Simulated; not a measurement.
# HS, B3LYP: a self-consistent calculation at fixed positions

Program: an electronic-structure code (development build), plane waves with its own PAW datasets. The system is an isolated atom, molecule or cluster in a periodic box.

## Input

Lengths are in Å, energies in eV and positions fractional. Keys for the starting density, mixing and convergence are left out.

```yaml
crystal:
  lattice:
    - [10.498627, 0.0, 0.0]
    - [0.0, 10.498627, 0.0]
    - [0.0, 0.0, 10.498627]
  atoms:
    - { symbol: H, position: [0.5, 0.5, 0.431820293], spin: 0.5 }
    - { symbol: S, position: [0.5, 0.5, 0.568179707], spin: 0.5 }
kpoints:
  mp_grid: { grid: [1, 1, 1], shift: [0, 0, 0] }
magnetization:
  spin_polarized: true
scf:
  occupations: { method: gaussian, width: 0.0681 }
hamiltonian:
  pseudopotentials: { kind: paw }
  xc: b3lyp
basis:
  ecutwfc: 420
```

## Result

- Free energy: -921.6556 eV per cell, -460.8278 eV per atom (its zero depends on the PAW datasets)
- Valence electrons: 7
- Spin: collinear
- Total spin moment of the cell: about 1.0 μB

Electrons near each atom are the smooth valence density's integral over a sphere (radii in Å: H 0.66, S 1.32). The spheres may overlap, only waves up to 11 Å⁻¹ are summed, and the values aren't ionic charges. The spin moments are the program's own, from other spheres that don't overlap.

| Atom | Electrons | Spin moment, μB |
|---|---|---|
| H 1 | 0.68 | -0.01 |
| S 2 | 5.07 | 0.17 |

Long-wave Fourier components of the smooth valence density, as its integral over the cell times exp(-iG·r), in electrons:

| h k l | d, Å | Re | Im |
|---|---|---|---|
| 0 0 1 | 10.499 | -5.97 | 2.01 |
| 0 1 0 | 10.499 | -6.52 | 0.00 |
| 1 0 0 | 10.499 | -6.50 | 0.00 |
| 0 1 1 | 7.424 | 5.57 | -1.85 |
| 0 1 -1 | 7.424 | 5.57 | 1.85 |
| 1 0 1 | 7.424 | 5.56 | -1.84 |
| 1 0 -1 | 7.424 | 5.56 | 1.84 |
| 1 1 0 | 7.424 | 6.15 | 0.00 |
| 1 -1 0 | 7.424 | 5.98 | 0.00 |
| 1 1 1 | 6.061 | -5.26 | 1.73 |
| 1 1 -1 | 6.061 | -5.26 | -1.73 |
| 1 -1 1 | 6.061 | -5.12 | 1.67 |
| 1 -1 -1 | 6.061 | -5.12 | -1.67 |
| 0 0 2 | 5.249 | 3.57 | -2.90 |

This state isn't known to be the ground state.
